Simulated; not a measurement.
# Ir6Be2, r2SCAN with spin-orbit coupling: a self-consistent calculation at fixed positions

Program: an electronic-structure code (development build), plane waves with its own PAW datasets. The cell is a known structure type with other elements put in, at an estimated volume. It was generated, and needn't be a real material.

## Input

Lengths are in Å, energies in eV and positions fractional. Keys for the starting density, mixing and convergence are left out.

```yaml
crystal:
  lattice:
    - [7.396636, 0.0, 0.0]
    - [0.0, 3.698318, 0.0]
    - [0.0, 0.0, 3.698318]
  atoms:
    - { symbol: Ir, position: [0.0, 0.5, 0.5], spin: 1, spin_axis: [0.0, 0.0, 1.0] }
    - { symbol: Ir, position: [0.5, 0.5, 0.5], spin: 1, spin_axis: [0.0, 0.0, 1.0] }
    - { symbol: Ir, position: [0.25, 0.0, 0.5], spin: 1, spin_axis: [0.0, 0.0, 1.0] }
    - { symbol: Ir, position: [0.75, 0.0, 0.5], spin: 1, spin_axis: [0.0, 0.0, 1.0] }
    - { symbol: Ir, position: [0.25, 0.5, 0.0], spin: 1, spin_axis: [0.0, 0.0, 1.0] }
    - { symbol: Ir, position: [0.75, 0.5, 0.0], spin: 1, spin_axis: [0.0, 0.0, 1.0] }
    - { symbol: Be, position: [0.0, 0.0, 0.0] }
    - { symbol: Be, position: [0.5, 0.0, 0.0] }
kpoints:
  mp_grid: { grid: [3, 5, 5], shift: [0.5, 0.0, 0.0] }
magnetization:
  noncollinear: true
  spin_orbit: true
scf:
  occupations: { method: fermi_dirac }
hamiltonian:
  pseudopotentials: { kind: paw_fr }
  xc: r2scan
basis:
  ecutwfc: 500
```

## Result

- Free energy: -71729.9688 eV per cell, -8966.2461 eV per atom (its zero depends on the PAW datasets)
- Energy extrapolated to zero smearing: -71729.8553 eV per cell
- Valence electrons: 106
- k-points at the start of the run: 18
- Spin: spinor wavefunctions, with every site's spin moment under 0.01 μB

Electrons near each atom are the smooth valence density's integral over a sphere (radii in Å: Ir 1.40, Be 1.31). The spheres may overlap, only waves up to 11 Å⁻¹ are summed, and the values aren't ionic charges.

| Atom | Electrons |
|---|---|
| Ir 1 | 16.40 |
| Ir 2 | 16.40 |
| Ir 3 | 16.40 |
| Ir 4 | 16.40 |
| Ir 5 | 16.40 |
| Ir 6 | 16.40 |
| Be 7 | 2.09 |
| Be 8 | 2.09 |

Long-wave Fourier components of the smooth valence density, as its integral over the cell times exp(-iG·r), in electrons:

| h k l | d, Å | Re | Im |
|---|---|---|---|
| 0 0 1 | 3.698 | -21.9 | 0.00 |
| 0 1 0 | 3.698 | -21.9 | 0.00 |
| 2 0 0 | 3.698 | -21.9 | 0.00 |
| 0 1 1 | 2.615 | -16.5 | 0.00 |
| 0 1 -1 | 2.615 | -16.5 | 0.00 |
| 2 0 1 | 2.615 | -16.5 | 0.00 |
| 2 0 -1 | 2.615 | -16.5 | 0.00 |
| 2 1 0 | 2.615 | -16.5 | 0.00 |
| 2 -1 0 | 2.615 | -16.5 | 0.00 |
| 2 1 1 | 2.135 | 38.3 | 0.00 |
| 2 1 -1 | 2.135 | 38.3 | 0.00 |
| 2 -1 1 | 2.135 | 38.3 | 0.00 |
| 2 -1 -1 | 2.135 | 38.3 | 0.00 |
| 0 0 2 | 1.849 | 29.1 | 0.00 |

This state isn't known to be the ground state.
